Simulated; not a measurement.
# Li4Ca2F16Hf2, PBEsol: a self-consistent calculation at fixed positions

Program: an electronic-structure code (development build), plane waves with its own PAW datasets. The cell is strained, with displaced atoms. It was generated, and needn't be a real material.

## Input

Lengths are in Å, energies in eV and positions fractional. Keys for the starting density, mixing and convergence are left out.

```yaml
crystal:
  lattice:
    - [-2.399687, 7.66906, 5.311437]
    - [5.093567, 0.062192, 0.052212]
    - [2.524071, 2.614608, -5.33588]
  atoms:
    - { symbol: Li, position: [0.251361, 0.489891, 0.263825] }
    - { symbol: Li, position: [0.751449, 0.492885, 0.757229] }
    - { symbol: Ca, position: [0.994069, 0.010508, 0.001007] }
    - { symbol: Ca, position: [0.502825, 0.996046, 0.501716] }
    - { symbol: F, position: [0.281613, 0.673825, 0.45396] }
    - { symbol: F, position: [0.776777, 0.690816, 0.969217] }
    - { symbol: F, position: [0.144863, 0.728481, 0.970196] }
    - { symbol: F, position: [0.650323, 0.733156, 0.489623] }
    - { symbol: F, position: [0.134934, 0.111186, 0.315515] }
    - { symbol: F, position: [0.64025, 0.119908, 0.812517] }
    - { symbol: F, position: [0.440474, 0.439163, 0.26742] }
    - { symbol: F, position: [0.932422, 0.445192, 0.750311] }
    - { symbol: F, position: [0.005535, 0.602046, 0.37169] }
    - { symbol: F, position: [0.508476, 0.628127, 0.858915] }
    - { symbol: F, position: [0.201772, 0.373664, 0.840776] }
    - { symbol: F, position: [0.683424, 0.384081, 0.332878] }
    - { symbol: F, position: [0.321706, 0.042659, 0.675677] }
    - { symbol: F, position: [0.821648, 0.036518, 0.17301] }
    - { symbol: F, position: [0.476959, 0.986868, 0.110721] }
    - { symbol: F, position: [0.976984, 0.990942, 0.634056] }
    - { symbol: Hf, position: [0.124457, 0.736918, 0.637451] }
    - { symbol: Hf, position: [0.625335, 0.761074, 0.12948] }
    - { symbol: Li, position: [0.372917, 0.244895, 0.876585] }
    - { symbol: Li, position: [0.870762, 0.25195, 0.358952] }
kpoints:
  mp_grid: { grid: [2, 4, 3], shift: [0.5, 0.5, 0.5] }
magnetization:
  spin_polarized: false
scf:
  occupations: { method: fermi_dirac }
  lower_state_search: "off"
hamiltonian:
  pseudopotentials: { kind: paw }
  xc: pbesol
basis:
  ecutwfc: 420
```

## Result

- Free energy: -48443.1586 eV per cell, -2018.4649 eV per atom (its zero depends on the PAW datasets)
- Energy extrapolated to zero smearing: -48443.1586 eV per cell
- Valence electrons: 196
- k-points at the start of the run: 12
- Spin: not polarised

Electrons near each atom are the smooth valence density's integral over a sphere (radii in Å: Li 1.40, Ca 1.40, F 0.96, Hf 1.40). The spheres may overlap, only waves up to 11 Å⁻¹ are summed, and the values aren't ionic charges.

| Atom | Electrons |
|---|---|
| Li 1 | 3.94 |
| Li 2 | 3.87 |
| Ca 3 | 8.53 |
| Ca 4 | 8.55 |
| F 5 | 6.73 |
| F 6 | 6.74 |
| F 7 | 6.74 |
| F 8 | 6.73 |
| F 9 | 6.72 |
| F 10 | 6.74 |
| F 11 | 6.73 |
| F 12 | 6.74 |
| F 13 | 6.73 |
| F 14 | 6.73 |
| F 15 | 6.76 |
| F 16 | 6.77 |
| F 17 | 6.72 |
| F 18 | 6.75 |
| F 19 | 6.77 |
| F 20 | 6.73 |
| Hf 21 | 24.11 |
| Hf 22 | 24.30 |
| Li 23 | 3.80 |
| Li 24 | 3.46 |

Long-wave Fourier components of the smooth valence density, as its integral over the cell times exp(-iG·r), in electrons:

| h k l | d, Å | Re | Im |
|---|---|---|---|
| 1 0 0 | 9.251 | -0.68 | 1.09 |
| 0 0 1 | 5.879 | 0.75 | 1.85 |
| 1 0 -1 | 5.355 | -37.0 | -1.12 |
| 1 0 1 | 4.644 | 10.4 | 46.2 |
| 0 1 0 | 4.635 | 7.12 | 45.9 |
| 2 0 0 | 4.625 | 8.99 | -44.4 |
| 1 -1 -1 | 4.562 | 6.86 | 46.9 |
| 0 1 1 | 4.490 | 3.05 | -0.27 |
| 1 -1 0 | 4.440 | -0.93 | 3.50 |
| 2 0 -1 | 3.947 | -1.34 | 0.02 |
| 1 1 0 | 3.900 | -2.87 | 2.03 |
| 2 -1 -1 | 3.784 | -0.40 | 0.58 |
| 1 1 1 | 3.662 | -28.1 | -1.32 |
| 2 -1 0 | 3.574 | -27.7 | 0.55 |

This state isn't known to be the ground state.
